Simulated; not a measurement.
# Rh4Er2, PBE: a self-consistent calculation at fixed positions

Program: an electronic-structure code (development build), plane waves with its own PAW datasets. The cell matches entry 1524817 of the Crystallography Open Database, at 1.011 times its volume per atom.

## Input

Lengths are in Å, energies in eV and positions fractional. Keys for the starting density, mixing and convergence are left out.

```yaml
crystal:
  lattice:
    - [0.0, 3.72264765, 3.72264765]
    - [3.72264765, 0.0, 3.72264765]
    - [3.72264765, 3.72264765, 0.0]
  atoms:
    - { symbol: Rh, position: [0.625, 0.625, 0.625] }
    - { symbol: Rh, position: [0.125, 0.625, 0.625] }
    - { symbol: Rh, position: [0.625, 0.625, 0.125] }
    - { symbol: Rh, position: [0.625, 0.125, 0.625] }
    - { symbol: Er, position: [0.0, 0.0, 0.0] }
    - { symbol: Er, position: [0.25, 0.25, 0.25] }
kpoints:
  mp_grid: { grid: [4, 4, 4], shift: [0.0, 0.0, 0.0] }
magnetization:
  spin_polarized: true
scf:
  occupations: { method: fermi_dirac, width: 0.0327 }
hamiltonian:
  pseudopotentials: { kind: paw }
  xc: pbe
basis:
  ecutwfc: 420
```

## Result

- Free energy: -49789.6945 eV per cell, -8298.2824 eV per atom (its zero depends on the PAW datasets)
- Energy extrapolated to zero smearing: -49789.6721 eV per cell
- Valence electrons: 112
- k-points at the start of the run: 36 (the crystal's symmetry wasn't imposed)
- Spin: collinear
- Total spin moment of the cell: about 5.6 μB

Electrons near each atom are the smooth valence density's integral over a sphere (radii in Å: Rh 1.40, Er 1.40). The spheres may overlap, only waves up to 11 Å⁻¹ are summed, and the values aren't ionic charges. The spin moments are the program's own, from other spheres that don't overlap.

| Atom | Electrons | Spin moment, μB |
|---|---|---|
| Rh 1 | 16.44 | 0.04 |
| Rh 2 | 16.44 | 0.04 |
| Rh 3 | 16.44 | 0.04 |
| Rh 4 | 16.44 | 0.04 |
| Er 5 | 20.02 | 2.69 |
| Er 6 | 20.02 | 2.69 |

Long-wave Fourier components of the smooth valence density, as its integral over the cell times exp(-iG·r), in electrons:

| h k l | d, Å | Re | Im |
|---|---|---|---|
| 1 1 1 | 4.298 | -1.56 | -1.56 |
| 0 0 1 | 4.298 | -1.56 | 1.56 |
| 0 1 0 | 4.298 | -1.56 | 1.56 |
| 1 0 0 | 4.298 | -1.56 | 1.56 |
| 1 1 2 | 2.632 | 26.2 | 0.00 |
| 1 2 1 | 2.632 | 26.2 | 0.00 |
| 1 -1 0 | 2.632 | 26.2 | 0.00 |
| 2 1 1 | 2.632 | 26.2 | 0.00 |
| 0 1 -1 | 2.632 | 26.2 | 0.00 |
| 1 0 -1 | 2.632 | 26.2 | 0.00 |
| 1 2 2 | 2.245 | 22.6 | -22.6 |
| 2 1 2 | 2.245 | 22.6 | -22.6 |
| 2 2 1 | 2.245 | 22.6 | -22.6 |
| 0 1 2 | 2.245 | 22.6 | 22.6 |

This state isn't known to be the ground state. An open f shell has many self-consistent states, and a run often ends in a higher one.
